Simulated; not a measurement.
# La3Mg3Tl3, a composed functional: a self-consistent calculation at fixed positions

Program: an electronic-structure code (development build), plane waves with its own PAW datasets. The cell is a known structure type with other elements put in, at an estimated volume, with no exact symmetry. It was generated, and needn't be a real material.

## Input

Lengths are in Å, energies in eV and positions fractional. Keys for the starting density, mixing and convergence are left out.

```yaml
crystal:
  lattice:
    - [7.83722498, -0.0466936, -0.18419558]
    - [-3.95905104, 6.98136629, 0.09284254]
    - [-0.11265357, 0.00052648, 4.83926098]
  atoms:
    - { symbol: La, position: [0.420195, 0.009574, 0.026799] }
    - { symbol: La, position: [0.575596, 0.573816, 0.993067] }
    - { symbol: La, position: [0.007211, 0.435081, 0.008583] }
    - { symbol: Mg, position: [0.748298, 0.995468, 0.499408] }
    - { symbol: Mg, position: [0.253584, 0.261327, 0.511223] }
    - { symbol: Mg, position: [0.985922, 0.746141, 0.488825] }
    - { symbol: Tl, position: [0.006705, 0.012482, 0.983278] }
    - { symbol: Tl, position: [0.650352, 0.330204, 0.480887] }
    - { symbol: Tl, position: [0.341555, 0.68545, 0.490547] }
kpoints:
  mp_grid: { grid: [3, 3, 4], shift: [0.5, 0.5, 0.0] }
magnetization:
  spin_polarized: false
scf:
  occupations: { method: fermi_dirac, width: 0.0495 }
  lower_state_search: "off"
hamiltonian:
  pseudopotentials: { kind: paw }
  xc: { exchange: rpbe, correlation: lda }
basis:
  ecutwfc: 420
```

## Result

- Free energy: -59457.7722 eV per cell, -6606.4191 eV per atom (its zero depends on the PAW datasets)
- Energy extrapolated to zero smearing: -59457.7630 eV per cell
- Valence electrons: 102
- k-points at the start of the run: 19
- Spin: not polarised

Electrons near each atom are the smooth valence density's integral over a sphere (radii in Å: La 1.40, Mg 1.40, Tl 1.40). The spheres may overlap, only waves up to 11 Å⁻¹ are summed, and the values aren't ionic charges.

| Atom | Electrons |
|---|---|
| La 1 | 8.23 |
| La 2 | 8.21 |
| La 3 | 8.20 |
| Mg 4 | 8.87 |
| Mg 5 | 8.89 |
| Mg 6 | 8.86 |
| Tl 7 | 11.45 |
| Tl 8 | 11.52 |
| Tl 9 | 11.51 |

Long-wave Fourier components of the smooth valence density, as its integral over the cell times exp(-iG·r), in electrons:

| h k l | d, Å | Re | Im |
|---|---|---|---|
| 0 1 0 | 6.958 | 2.41 | -0.20 |
| 1 -1 0 | 6.859 | 3.47 | -0.90 |
| 1 0 0 | 6.790 | 0.52 | -0.60 |
| 0 0 1 | 4.835 | -14.2 | -2.08 |
| 1 -1 -1 | 4.030 | 6.41 | -3.75 |
| 1 0 -1 | 4.017 | 6.49 | -2.82 |
| 1 -2 0 | 4.012 | 12.1 | 8.28 |
| 0 1 -1 | 3.971 | 4.26 | -2.10 |
| 1 1 0 | 3.970 | 10.3 | 5.76 |
| 0 1 1 | 3.970 | 5.14 | -0.75 |
| 2 -1 0 | 3.915 | 12.7 | -3.41 |
| 1 -1 1 | 3.878 | 3.19 | 3.47 |
| 1 0 1 | 3.865 | 7.23 | 0.41 |
| 0 2 0 | 3.479 | 1.90 | -0.11 |

This state isn't known to be the ground state.
